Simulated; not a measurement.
# O6Ti2Hg2Os2P4, r2SCAN: a self-consistent calculation at fixed positions

Program: an electronic-structure code (development build), plane waves with its own PAW datasets. The cell is a stack of two films. It was generated, and needn't be a real material.

## Input

Lengths are in Å, energies in eV and positions fractional. Keys for the starting density, mixing and convergence are left out.

```yaml
crystal:
  lattice:
    - [5.717313, -0.109541, 0.182723]
    - [0.102904, -5.491033, 0.106701]
    - [0.228452, -0.142006, 7.06902]
  atoms:
    - { symbol: O, position: [0.143042, 0.257764, 0.422374] }
    - { symbol: O, position: [0.643833, 0.176358, 0.335998] }
    - { symbol: O, position: [0.018729, 0.979476, 0.115383] }
    - { symbol: O, position: [0.233676, 0.759036, 0.419413] }
    - { symbol: O, position: [0.732312, 0.671065, 0.337589] }
    - { symbol: O, position: [0.354785, 0.470292, 0.109788] }
    - { symbol: Ti, position: [0.44522, 0.463718, 0.375568] }
    - { symbol: Ti, position: [0.933837, 0.958305, 0.380436] }
    - { symbol: Hg, position: [0.433928, 0.974263, 0.106343] }
    - { symbol: Hg, position: [0.936133, 0.477353, 0.107632] }
    - { symbol: Os, position: [0.537521, 0.218269, 0.658822] }
    - { symbol: Os, position: [0.045182, 0.706697, 0.868889] }
    - { symbol: P, position: [0.91274, 0.369663, 0.664403] }
    - { symbol: P, position: [0.166411, 0.048253, 0.659534] }
    - { symbol: P, position: [0.658355, 0.870677, 0.867199] }
    - { symbol: P, position: [0.418704, 0.555578, 0.86912] }
kpoints:
  mp_grid: { grid: [3, 4, 3], shift: [0.5, 0.0, 0.0] }
magnetization:
  spin_polarized: false
scf:
  occupations: { method: gaussian, width: 0.0247 }
  lower_state_search: "off"
hamiltonian:
  pseudopotentials: { kind: paw }
  xc: r2scan
basis:
  ecutwfc: 500
```

## Result

- Free energy: -61903.7661 eV per cell, -3868.9854 eV per atom (its zero depends on the PAW datasets)
- Energy extrapolated to zero smearing: -61903.7653 eV per cell
- Valence electrons: 152
- k-points at the start of the run: 19
- Spin: not polarised

Electrons near each atom are the smooth valence density's integral over a sphere (radii in Å: O 0.95, Ti 1.40, Hg 1.40, Os 1.40, P 1.39). The spheres may overlap, only waves up to 11 Å⁻¹ are summed, and the values aren't ionic charges.

| Atom | Electrons |
|---|---|
| O 1 | 5.68 |
| O 2 | 5.71 |
| O 3 | 5.62 |
| O 4 | 5.65 |
| O 5 | 5.68 |
| O 6 | 5.75 |
| Ti 7 | 11.57 |
| Ti 8 | 11.39 |
| Hg 9 | 18.75 |
| Hg 10 | 19.05 |
| Os 11 | 15.11 |
| Os 12 | 15.52 |
| P 13 | 4.64 |
| P 14 | 4.99 |
| P 15 | 5.22 |
| P 16 | 5.37 |

Long-wave Fourier components of the smooth valence density, as its integral over the cell times exp(-iG·r), in electrons:

| h k l | d, Å | Re | Im |
|---|---|---|---|
| 0 0 1 | 7.054 | 9.02 | -24.3 |
| 1 0 0 | 5.706 | 1.50 | -5.11 |
| 0 1 0 | 5.485 | -1.09 | 0.32 |
| 1 0 1 | 4.580 | 10.5 | -4.28 |
| 0 1 1 | 4.412 | -2.58 | 17.9 |
| 1 0 -1 | 4.305 | 8.40 | -2.70 |
| 0 1 -1 | 4.253 | -6.37 | 17.4 |
| 1 1 0 | 4.027 | -4.65 | 16.3 |
| 1 -1 0 | 3.885 | -13.7 | -19.8 |
| 1 1 1 | 3.612 | -36.4 | -6.65 |
| 0 0 2 | 3.527 | 1.36 | -2.62 |
| 1 -1 1 | 3.427 | -15.3 | -9.19 |
| 1 1 -1 | 3.393 | -9.37 | -11.7 |
| 1 -1 -1 | 3.380 | -33.7 | 1.65 |

This state isn't known to be the ground state.
